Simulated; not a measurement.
# Ge2CaZn2LuBi2O4Br, PBE: a self-consistent calculation at fixed positions

Program: an electronic-structure code (development build), plane waves with its own PAW datasets. The cell is a stack of two films. It was generated, and needn't be a real material.

## Input

Lengths are in Å, energies in eV and positions fractional. Keys for the starting density, mixing and convergence are left out.

```yaml
crystal:
  lattice:
    - [9.08687, -0.006731, 0.087363]
    - [0.532606, -4.077402, -0.041839]
    - [0.072887, 0.087513, 7.456913]
  atoms:
    - { symbol: Ge, position: [0.235757, 0.55983, 0.116563] }
    - { symbol: Ge, position: [0.621131, 0.835395, 0.25025] }
    - { symbol: Ca, position: [0.866419, 0.134145, 0.188118] }
    - { symbol: Zn, position: [0.345062, 0.928979, 0.254973] }
    - { symbol: Zn, position: [0.502611, 0.418141, 0.103127] }
    - { symbol: Lu, position: [0.181539, 0.677432, 0.587825] }
    - { symbol: Bi, position: [0.922654, 0.211819, 0.806997] }
    - { symbol: Bi, position: [0.452271, 0.168685, 0.798499] }
    - { symbol: O, position: [0.083635, 0.618818, 0.843801] }
    - { symbol: O, position: [0.018362, 0.157757, 0.537582] }
    - { symbol: O, position: [0.325578, 0.668183, 0.781018] }
    - { symbol: O, position: [0.349931, 0.136061, 0.583719] }
    - { symbol: Br, position: [0.699711, 0.587173, 0.572489] }
kpoints:
  mp_grid: { grid: [2, 5, 3], shift: [0.5, 0.5, 0.0] }
magnetization:
  spin_polarized: false
scf:
  occupations: { method: cold, width: 0.0611 }
  lower_state_search: "off"
hamiltonian:
  pseudopotentials: { kind: paw }
  xc: pbe
basis:
  ecutwfc: 420
```

## Result

- Free energy: -61620.8489 eV per cell, -4740.0653 eV per atom (its zero depends on the PAW datasets)
- Energy extrapolated to zero smearing: -61620.8476 eV per cell
- Valence electrons: 148
- k-points at the start of the run: 15
- Spin: not polarised

Electrons near each atom are the smooth valence density's integral over a sphere (radii in Å: Ge 1.40, Ca 1.40, Zn 1.40, Lu 1.40, Bi 1.40, O 0.95, Br 1.40). The spheres may overlap, only waves up to 11 Å⁻¹ are summed, and the values aren't ionic charges.

| Atom | Electrons |
|---|---|
| Ge 1 | 12.88 |
| Ge 2 | 12.95 |
| Ca 3 | 8.42 |
| Zn 4 | 11.45 |
| Zn 5 | 11.51 |
| Lu 6 | 23.15 |
| Bi 7 | 12.73 |
| Bi 8 | 13.07 |
| O 9 | 5.55 |
| O 10 | 5.56 |
| O 11 | 5.72 |
| O 12 | 5.72 |
| Br 13 | 6.04 |

Long-wave Fourier components of the smooth valence density, as its integral over the cell times exp(-iG·r), in electrons:

| h k l | d, Å | Re | Im |
|---|---|---|---|
| 1 0 0 | 9.008 | -8.59 | -33.2 |
| 0 0 1 | 7.454 | -1.30 | 6.63 |
| 1 0 1 | 5.807 | 1.30 | 28.8 |
| 1 0 -1 | 5.681 | -24.9 | -11.2 |
| 2 0 0 | 4.504 | -4.46 | 2.70 |
| 0 1 0 | 4.076 | -4.96 | 9.14 |
| 1 1 0 | 3.910 | 17.8 | 13.2 |
| 2 0 1 | 3.893 | 10.8 | 24.6 |
| 2 0 -1 | 3.817 | 18.9 | 5.53 |
| 0 0 2 | 3.727 | -24.5 | -32.5 |
| 0 1 -1 | 3.612 | -19.0 | -5.69 |
| 1 -1 0 | 3.544 | -26.4 | 16.8 |
| 0 1 1 | 3.542 | 2.34 | -23.0 |
| 1 1 -1 | 3.481 | 14.9 | 3.02 |

This state isn't known to be the ground state.
